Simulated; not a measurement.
# Y2C, PBE: a self-consistent calculation at fixed positions

Program: an electronic-structure code (development build), plane waves with its own PAW datasets. The cell is a known structure type with other elements put in, then strained and with its atoms displaced. It was generated, and needn't be a real material.

## Input

Lengths are in Å, energies in eV and positions fractional. Keys for the starting density, mixing and convergence are left out.

```yaml
crystal:
  lattice:
    - [3.576977, -0.051705, 0.00403]
    - [-1.833266, 3.170899, -0.015698]
    - [0.006418, -0.025163, 5.791273]
  atoms:
    - { symbol: "Y", position: [0.344079, 0.656564, 0.262074] }
    - { symbol: "Y", position: [0.653079, 0.317269, 0.717828] }
    - { symbol: C, position: [0.991942, 0.004317, 0.994698] }
kpoints:
  mp_grid: { grid: [6, 6, 3], shift: [0.0, 0.5, 0.0] }
magnetization:
  spin_polarized: false
scf:
  occupations: { method: fermi_dirac, width: 0.011 }
  lower_state_search: "off"
hamiltonian:
  pseudopotentials: { kind: paw }
  xc: pbe
basis:
  ecutwfc: 420
```

## Result

- Free energy: -7947.8214 eV per cell, -2649.2738 eV per atom (its zero depends on the PAW datasets)
- Energy extrapolated to zero smearing: -7947.8204 eV per cell
- Valence electrons: 26
- k-points at the start of the run: 54
- Spin: not polarised

Electrons near each atom are the smooth valence density's integral over a sphere (radii in Å: Y 1.40, C 1.06). The spheres may overlap, only waves up to 11 Å⁻¹ are summed, and the values aren't ionic charges.

| Atom | Electrons |
|---|---|
| Y 1 | 8.94 |
| Y 2 | 8.92 |
| C 3 | 3.50 |

Long-wave Fourier components of the smooth valence density, as its integral over the cell times exp(-iG·r), in electrons:

| h k l | d, Å | Re | Im |
|---|---|---|---|
| 0 0 1 | 5.791 | 1.28 | -0.03 |
| 1 -1 0 | 3.147 | -2.31 | 0.58 |
| 0 1 0 | 3.144 | -2.69 | -0.50 |
| 1 0 0 | 3.071 | -3.51 | 0.07 |
| 0 0 2 | 2.896 | -7.24 | -1.07 |
| 0 1 -1 | 2.773 | -5.59 | -0.29 |
| 1 -1 1 | 2.772 | 11.2 | 0.17 |
| 1 -1 -1 | 2.758 | -5.71 | 1.18 |
| 0 1 1 | 2.753 | 10.9 | 1.26 |
| 1 0 -1 | 2.716 | 10.4 | -0.40 |
| 1 0 1 | 2.710 | -4.91 | -0.32 |
| 0 1 -2 | 2.139 | 5.94 | -0.32 |
| 1 -1 2 | 2.138 | 2.43 | 0.25 |
| 1 -1 -2 | 2.124 | 5.59 | -0.86 |

This state isn't known to be the ground state.
